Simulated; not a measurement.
# RhMn3N, r2SCAN: a self-consistent calculation at fixed positions

Program: an electronic-structure code (development build), plane waves with its own PAW datasets. The cell is strained, with displaced atoms. It was generated, and needn't be a real material.

## Input

Lengths are in Å, energies in eV and positions fractional. Keys for the starting density, mixing and convergence are left out.

```yaml
crystal:
  lattice:
    - [4.05558, -0.028568, -0.07199]
    - [-0.028568, 3.774396, -0.065643]
    - [-0.07199, -0.065643, 3.984319]
  atoms:
    - { symbol: Rh, position: [0.010303, 0.977222, 0.047606] }
    - { symbol: Mn, position: [0.983487, 0.500329, 0.481947] }
    - { symbol: Mn, position: [0.504162, 0.010204, 0.514294] }
    - { symbol: Mn, position: [0.487755, 0.466677, 0.98204] }
    - { symbol: "N", position: [0.495113, 0.500805, 0.513559] }
kpoints:
  mp_grid: { grid: [5, 5, 5], shift: [0.0, 0.5, 0.0] }
magnetization:
  spin_polarized: false
scf:
  occupations: { method: fermi_dirac, width: 0.0383 }
  lower_state_search: "off"
hamiltonian:
  pseudopotentials: { kind: paw }
  xc: r2scan
basis:
  ecutwfc: 500
```

## Result

- Free energy: -18509.9439 eV per cell, -3701.9888 eV per atom (its zero depends on the PAW datasets)
- Energy extrapolated to zero smearing: -18509.9232 eV per cell
- Valence electrons: 67
- k-points at the start of the run: 63
- Spin: not polarised

Electrons near each atom are the smooth valence density's integral over a sphere (radii in Å: Rh 1.40, Mn 1.40, N 1.02). The spheres may overlap, only waves up to 11 Å⁻¹ are summed, and the values aren't ionic charges.

| Atom | Electrons |
|---|---|
| Rh 1 | 16.20 |
| Mn 2 | 14.76 |
| Mn 3 | 15.14 |
| Mn 4 | 14.86 |
| N 5 | 5.17 |

Long-wave Fourier components of the smooth valence density, as the integral over the cell of the density times exp(-iG·r), in electrons:

| h k l | d, Å | Re | Im |
|---|---|---|---|
| 1 0 0 | 4.053 | -3.01 | -0.32 |
| 0 0 1 | 3.981 | -3.46 | -2.41 |
| 0 1 0 | 3.772 | -2.81 | -1.37 |
| 1 0 -1 | 2.893 | 3.08 | 3.93 |
| 1 0 1 | 2.790 | 2.90 | -8.98 |
| 0 1 -1 | 2.786 | 2.19 | 2.21 |
| 1 -1 0 | 2.783 | 2.94 | -4.72 |
| 1 1 0 | 2.740 | 2.76 | 3.51 |
| 0 1 1 | 2.692 | 3.44 | -2.31 |
| 1 1 -1 | 2.311 | 30.5 | 4.05 |
| 1 -1 1 | 2.281 | 29.5 | -2.48 |
| 1 -1 -1 | 2.280 | 30.4 | -0.63 |
| 1 1 1 | 2.207 | 28.6 | 1.96 |
| 2 0 0 | 2.027 | 31.3 | 1.60 |

This state isn't known to be the ground state. Spin polarisation was switched off, and a magnetic state may lie much lower.
